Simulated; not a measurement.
# Na5Ta2Se4Sb2, a composed functional: a self-consistent calculation at fixed positions

Program: an electronic-structure code (development build), plane waves with its own PAW datasets. The cell is a stack of two films. It was generated, and needn't be a real material.

## Input

Lengths are in Å, energies in eV and positions fractional. Keys for the starting density, mixing and convergence are left out.

```yaml
crystal:
  lattice:
    - [3.375456, -0.022111, 0.006961]
    - [-1.668579, -2.859463, -0.012056]
    - [0.067972, 0.0967, 32.761835]
  atoms:
    - { symbol: Na, position: [0.662452, 0.025884, 0.040462] }
    - { symbol: Na, position: [0.319609, 0.356524, 0.120489] }
    - { symbol: Na, position: [0.023149, 0.629046, 0.197523] }
    - { symbol: Na, position: [0.537521, 0.934788, 0.274765] }
    - { symbol: Na, position: [0.271081, 0.316033, 0.357629] }
    - { symbol: Ta, position: [0.950821, 0.654132, 0.58895] }
    - { symbol: Ta, position: [0.033101, 0.714242, 0.882394] }
    - { symbol: Se, position: [0.645952, 0.010204, 0.536926] }
    - { symbol: Se, position: [0.696373, 0.021775, 0.824698] }
    - { symbol: Se, position: [0.654509, 0.993479, 0.648465] }
    - { symbol: Se, position: [0.655615, 0.035418, 0.944161] }
    - { symbol: Sb, position: [0.614333, 0.991412, 0.445838] }
    - { symbol: Sb, position: [0.634286, 0.008453, 0.737374] }
kpoints:
  mp_grid: { grid: [6, 6, 1], shift: [0.0, 0.5, 0.0] }
magnetization:
  spin_polarized: false
scf:
  occupations: { method: fermi_dirac, width: 0.0229 }
  lower_state_search: "off"
hamiltonian:
  pseudopotentials: { kind: paw }
  xc: { exchange: { rpw86: 0.74, b88: 0.26 }, correlation: pbe }
total_charge: 1
basis:
  ecutwfc: 420
```

## Result

- Free energy: -62509.8636 eV per cell, -4808.4510 eV per atom (its zero depends on the PAW datasets)
- Energy extrapolated to zero smearing: -62509.8556 eV per cell
- Valence electrons: 164
- k-points at the start of the run: 18
- Spin: not polarised

Electrons near each atom are the smooth valence density's integral over a sphere (radii in Å: Na 1.40, Ta 1.40, Se 1.40, Sb 1.40). The spheres may overlap, only waves up to 11 Å⁻¹ are summed, and the values aren't ionic charges.

| Atom | Electrons |
|---|---|
| Na 1 | 8.26 |
| Na 2 | 8.33 |
| Na 3 | 8.33 |
| Na 4 | 8.31 |
| Na 5 | 8.28 |
| Ta 6 | 11.15 |
| Ta 7 | 10.94 |
| Se 8 | 15.21 |
| Se 9 | 15.08 |
| Se 10 | 15.03 |
| Se 11 | 14.93 |
| Sb 12 | 12.88 |
| Sb 13 | 12.86 |

Long-wave Fourier components of the smooth valence density, as its integral over the cell times exp(-iG·r), in electrons:

| h k l | d, Å | Re | Im |
|---|---|---|---|
| 0 0 1 | 32.761 | -8.38 | 28.9 |
| 0 0 2 | 16.381 | 6.78 | 1.68 |
| 0 0 3 | 10.920 | -9.96 | 18.1 |
| 0 0 4 | 8.190 | -11.0 | -0.91 |
| 0 0 5 | 6.552 | 0.49 | -0.15 |
| 0 0 6 | 5.460 | -7.82 | 2.12 |
| 0 0 7 | 4.680 | 0.91 | 3.07 |
| 0 0 8 | 4.095 | -12.0 | 1.00 |
| 0 0 9 | 3.640 | -5.28 | 7.36 |
| 0 0 10 | 3.276 | -40.1 | -22.7 |
| 0 0 11 | 2.978 | 30.3 | -21.6 |
| 1 0 0 | 2.926 | -29.1 | 42.8 |
| 1 0 1 | 2.915 | -25.8 | -8.56 |
| 1 0 -1 | 2.915 | 39.8 | -0.32 |

This state isn't known to be the ground state.
